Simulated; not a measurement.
# Pb2F2Br2, LDA: a self-consistent calculation at fixed positions

Program: an electronic-structure code (development build), plane waves with its own PAW datasets. The cell is strained, with displaced atoms. It was generated, and needn't be a real material.

## Input

Lengths are in Å, energies in eV and positions fractional. Keys for the starting density, mixing and convergence are left out.

```yaml
crystal:
  lattice:
    - [4.089672, -0.001828, 0.006321]
    - [-0.001828, 4.059224, -0.008531]
    - [0.011477, -0.01549, 7.389654]
  atoms:
    - { symbol: Pb, position: [0.001081, 0.529299, 0.22916] }
    - { symbol: Pb, position: [0.482154, 0.95336, 0.783532] }
    - { symbol: F, position: [0.033634, 0.028352, 0.976816] }
    - { symbol: F, position: [0.494699, 0.531482, 0.981009] }
    - { symbol: Br, position: [0.031441, 0.587859, 0.629617] }
    - { symbol: Br, position: [0.565351, 0.934888, 0.357684] }
kpoints:
  mp_grid: { grid: [5, 5, 3], shift: [0.0, 0.0, 0.0] }
magnetization:
  spin_polarized: false
scf:
  occupations: { method: fermi_dirac }
  lower_state_search: "off"
hamiltonian:
  pseudopotentials: { kind: paw }
  xc: lda
basis:
  ecutwfc: 420
```

## Result

- Free energy: -30182.8835 eV per cell, -5030.4806 eV per atom (its zero depends on the PAW datasets)
- Energy extrapolated to zero smearing: -30182.8835 eV per cell
- Valence electrons: 56
- k-points at the start of the run: 38
- Spin: not polarised

Electrons near each atom are the smooth valence density's integral over a sphere (radii in Å: Pb 1.40, F 0.96, Br 1.40). The spheres may overlap, only waves up to 11 Å⁻¹ are summed, and the values aren't ionic charges.

| Atom | Electrons |
|---|---|
| Pb 1 | 11.86 |
| Pb 2 | 11.95 |
| F 3 | 6.64 |
| F 4 | 6.65 |
| Br 5 | 6.19 |
| Br 6 | 6.17 |

Long-wave Fourier components of the smooth valence density, as its integral over the cell times exp(-iG·r), in electrons:

| h k l | d, Å | Re | Im |
|---|---|---|---|
| 0 0 1 | 7.390 | 9.69 | 1.37 |
| 1 0 0 | 4.090 | 0.20 | -1.75 |
| 0 1 0 | 4.059 | 0.10 | 8.53 |
| 0 0 2 | 3.695 | -6.22 | 4.34 |
| 1 0 1 | 3.583 | 1.58 | -13.6 |
| 1 0 -1 | 3.574 | -3.95 | 9.48 |
| 0 1 -1 | 3.564 | 1.76 | -13.2 |
| 0 1 1 | 3.551 | -0.43 | 10.2 |
| 1 -1 0 | 2.882 | -7.82 | 2.16 |
| 1 1 0 | 2.880 | -7.96 | -2.48 |
| 1 0 2 | 2.746 | -0.99 | -9.36 |
| 0 1 -2 | 2.738 | 0.17 | -11.8 |
| 1 0 -2 | 2.737 | 0.63 | 7.95 |
| 0 1 2 | 2.727 | -0.07 | 5.54 |

This state isn't known to be the ground state.
